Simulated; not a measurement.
# CePb3, PBE +U: a self-consistent calculation at fixed positions

Program: an electronic-structure code (development build), plane waves with its own PAW datasets. The cell is a known structure type with other elements put in, then strained and with its atoms displaced. It was generated, and needn't be a real material.

## Input

Lengths are in Å, energies in eV and positions fractional. Keys for the starting density, mixing and convergence are left out.

```yaml
crystal:
  lattice:
    - [4.926903, 0.111829, -0.024598]
    - [0.111829, 4.821599, -0.031864]
    - [-0.024598, -0.031864, 4.809574]
  atoms:
    - { symbol: Ce, position: [0.008444, 0.988787, 0.997842] }
    - { symbol: Pb, position: [0.061778, 0.521671, 0.514638] }
    - { symbol: Pb, position: [0.480132, 0.988148, 0.486018] }
    - { symbol: Pb, position: [0.516952, 0.473117, 0.000386] }
kpoints:
  mp_grid: { grid: [4, 4, 4], shift: [0.5, 0.0, 0.0] }
magnetization:
  spin_polarized: true
scf:
  occupations: { method: fermi_dirac }
hamiltonian:
  pseudopotentials: { kind: paw }
  xc: pbe
  hubbard:
    projectors: all-electron-ortho-atomic
    sites: [{ species: Ce, l: f, u_eff: 2.88 }]
basis:
  ecutwfc: 420
```

## Result

- Free energy: -42295.4039 eV per cell, -10573.8510 eV per atom (its zero depends on the PAW datasets)
- Energy extrapolated to zero smearing: -42295.3527 eV per cell
- Valence electrons: 54
- k-points at the start of the run: 32
- Spin: collinear
- Total spin moment of the cell: about 1.1 μB

Electrons near each atom are the smooth valence density's integral over a sphere (radii in Å: Ce 1.40, Pb 1.40). The spheres may overlap, only waves up to 11 Å⁻¹ are summed, and the values aren't ionic charges. The spin moments are the program's own, from other spheres that don't overlap.

| Atom | Electrons | Spin moment, μB |
|---|---|---|
| Ce 1 | 9.34 | 1.00 |
| Pb 2 | 12.11 | 0.00 |
| Pb 3 | 12.11 | 0.00 |
| Pb 4 | 12.08 | 0.00 |

Eigenvalues of the Hubbard occupation matrices (spin up; spin down):

- Ce 1 4f: 0.01 0.01 0.01 0.01 0.03 0.03 0.98; 0.01 0.01 0.01 0.01 0.01 0.02 0.02

Long-wave Fourier components of the smooth valence density, as its integral over the cell times exp(-iG·r), in electrons:

| h k l | d, Å | Re | Im |
|---|---|---|---|
| 1 0 0 | 4.923 | -3.39 | -4.70 |
| 0 1 0 | 4.817 | -2.51 | 1.02 |
| 0 0 1 | 4.809 | -2.64 | 0.13 |
| 1 1 0 | 3.525 | -1.64 | 3.27 |
| 1 0 -1 | 3.457 | -2.57 | 3.31 |
| 0 1 -1 | 3.426 | -2.85 | -1.39 |
| 1 0 1 | 3.424 | -2.18 | 6.40 |
| 0 1 1 | 3.382 | -3.01 | -4.18 |
| 1 -1 0 | 3.367 | -3.11 | -1.30 |
| 1 1 -1 | 2.865 | 24.8 | -1.71 |
| 1 1 1 | 2.821 | 23.4 | -1.51 |
| 1 -1 1 | 2.761 | 23.6 | -3.66 |
| 1 -1 -1 | 2.755 | 23.8 | -3.69 |
| 2 0 0 | 2.461 | 18.6 | -4.29 |

This state isn't known to be the ground state. An open f shell has many self-consistent states, and a run often ends in a higher one.
